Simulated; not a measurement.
# Al16N15C, r2SCAN: a self-consistent calculation at fixed positions

Program: an electronic-structure code (development build), plane waves with its own PAW datasets. The cell is a crystal's, with a point defect. It was generated, and needn't be a real material.

## Input

Lengths are in Å, energies in eV and positions fractional. Keys for the starting density, mixing and convergence are left out.

```yaml
crystal:
  lattice:
    - [-4.39964123, 4.39964123, 4.39964123]
    - [4.39964123, -4.39964123, 4.39964123]
    - [4.39964123, 4.39964123, -4.39964123]
  atoms:
    - { symbol: Al, position: [0.0, 0.0, 0.003744084] }
    - { symbol: Al, position: [0.0, 0.253744084, 0.75] }
    - { symbol: Al, position: [0.0, 0.5, 0.5] }
    - { symbol: Al, position: [0.0, 0.75, 0.25] }
    - { symbol: Al, position: [0.253744084, 0.0, 0.75] }
    - { symbol: Al, position: [0.25, 0.25, 0.5] }
    - { symbol: Al, position: [0.25, 0.5, 0.25] }
    - { symbol: Al, position: [0.25, 0.75, 0.0] }
    - { symbol: Al, position: [0.5, 0.0, 0.5] }
    - { symbol: Al, position: [0.5, 0.25, 0.25] }
    - { symbol: Al, position: [0.5, 0.5, 0.0] }
    - { symbol: Al, position: [0.5, 0.75, 0.75] }
    - { symbol: Al, position: [0.75, 0.0, 0.25] }
    - { symbol: Al, position: [0.75, 0.25, 0.0] }
    - { symbol: Al, position: [0.75, 0.5, 0.75] }
    - { symbol: Al, position: [0.746255916, 0.746255916, 0.496255916] }
    - { symbol: "N", position: [0.25, 0.25, 0.25] }
    - { symbol: "N", position: [0.25, 0.5, 0.0] }
    - { symbol: "N", position: [0.25, 0.75, 0.75] }
    - { symbol: "N", position: [0.25, 0.0, 0.5] }
    - { symbol: "N", position: [0.5, 0.25, 0.0] }
    - { symbol: "N", position: [0.5, 0.5, 0.75] }
    - { symbol: "N", position: [0.5, 0.75, 0.5] }
    - { symbol: "N", position: [0.5, 0.0, 0.25] }
    - { symbol: "N", position: [0.75, 0.25, 0.75] }
    - { symbol: "N", position: [0.75, 0.5, 0.5] }
    - { symbol: "N", position: [0.75, 0.75, 0.25] }
    - { symbol: "N", position: [0.75, 0.0, 0.0] }
    - { symbol: "N", position: [0.0, 0.25, 0.5] }
    - { symbol: "N", position: [0.0, 0.5, 0.25] }
    - { symbol: "N", position: [0.0, 0.75, 0.0] }
    - { symbol: C, position: [0.0, 0.0, 0.75], spin: 1.0 }
kpoints:
  mp_grid: { grid: [3, 3, 3], shift: [0.5, 0.5, 0.5] }
magnetization:
  spin_polarized: true
scf:
  occupations: { method: fermi_dirac }
hamiltonian:
  pseudopotentials: { kind: paw }
  xc: r2scan
basis:
  ecutwfc: 500
```

## Result

- Free energy: -14716.5636 eV per cell, -459.8926 eV per atom (its zero depends on the PAW datasets)
- Energy extrapolated to zero smearing: -14716.4773 eV per cell
- Valence electrons: 127
- k-points at the start of the run: 4
- Spin: collinear
- Total spin moment of the cell: about 1.0 μB

Electrons near each atom are the smooth valence density's integral over a sphere (radii in Å: Al 1.40, N 1.02, C 1.06). The spheres may overlap, only waves up to 11 Å⁻¹ are summed, and the values aren't ionic charges. The spin moments are the program's own, from other spheres that don't overlap.

| Atom | Electrons | Spin moment, μB |
|---|---|---|
| Al 1 | 3.37 | 0.01 |
| Al 2 | 3.37 | 0.01 |
| Al 3 | 3.34 | 0.00 |
| Al 4 | 3.34 | 0.00 |
| Al 5 | 3.37 | 0.01 |
| Al 6 | 3.34 | 0.00 |
| Al 7 | 3.34 | 0.00 |
| Al 8 | 3.34 | 0.00 |
| Al 9 | 3.34 | 0.00 |
| Al 10 | 3.34 | 0.00 |
| Al 11 | 3.34 | 0.00 |
| Al 12 | 3.34 | 0.00 |
| Al 13 | 3.34 | 0.00 |
| Al 14 | 3.34 | 0.00 |
| Al 15 | 3.34 | 0.00 |
| Al 16 | 3.37 | 0.01 |
| N 17 | 5.19 | 0.02 |
| N 18 | 5.19 | 0.02 |
| N 19 | 5.19 | 0.02 |
| N 20 | 5.19 | 0.02 |
| N 21 | 5.19 | 0.02 |
| N 22 | 5.19 | 0.01 |
| N 23 | 5.19 | 0.02 |
| N 24 | 5.19 | 0.01 |
| N 25 | 5.19 | 0.02 |
| N 26 | 5.19 | 0.02 |
| N 27 | 5.19 | 0.02 |
| N 28 | 5.19 | 0.02 |
| N 29 | 5.19 | 0.02 |
| N 30 | 5.19 | 0.01 |
| N 31 | 5.19 | 0.02 |
| C 32 | 4.08 | 0.33 |

Long-wave Fourier components of the smooth valence density, as its integral over the cell times exp(-iG·r), in electrons:

| h k l | d, Å | Re | Im |
|---|---|---|---|
| 0 0 1 | 6.222 | 0.00 | -1.04 |
| 0 1 0 | 6.222 | -1.04 | 0.00 |
| 0 1 -1 | 6.222 | 0.00 | 1.04 |
| 1 0 0 | 6.222 | -1.04 | 0.00 |
| 1 0 -1 | 6.222 | 0.00 | 1.04 |
| 1 -1 0 | 6.222 | -1.04 | 0.00 |
| 1 1 -1 | 4.400 | 0.00 | 1.07 |
| 1 -1 1 | 4.400 | 0.00 | -1.07 |
| 1 -1 -1 | 4.400 | 0.00 | 1.07 |
| 0 1 1 | 3.592 | 0.04 | -1.03 |
| 0 1 -2 | 3.592 | 1.03 | 0.04 |
| 0 2 -1 | 3.592 | 0.04 | 1.03 |
| 1 0 1 | 3.592 | 0.04 | -1.03 |
| 1 0 -2 | 3.592 | 1.03 | 0.04 |

This state isn't known to be the ground state.
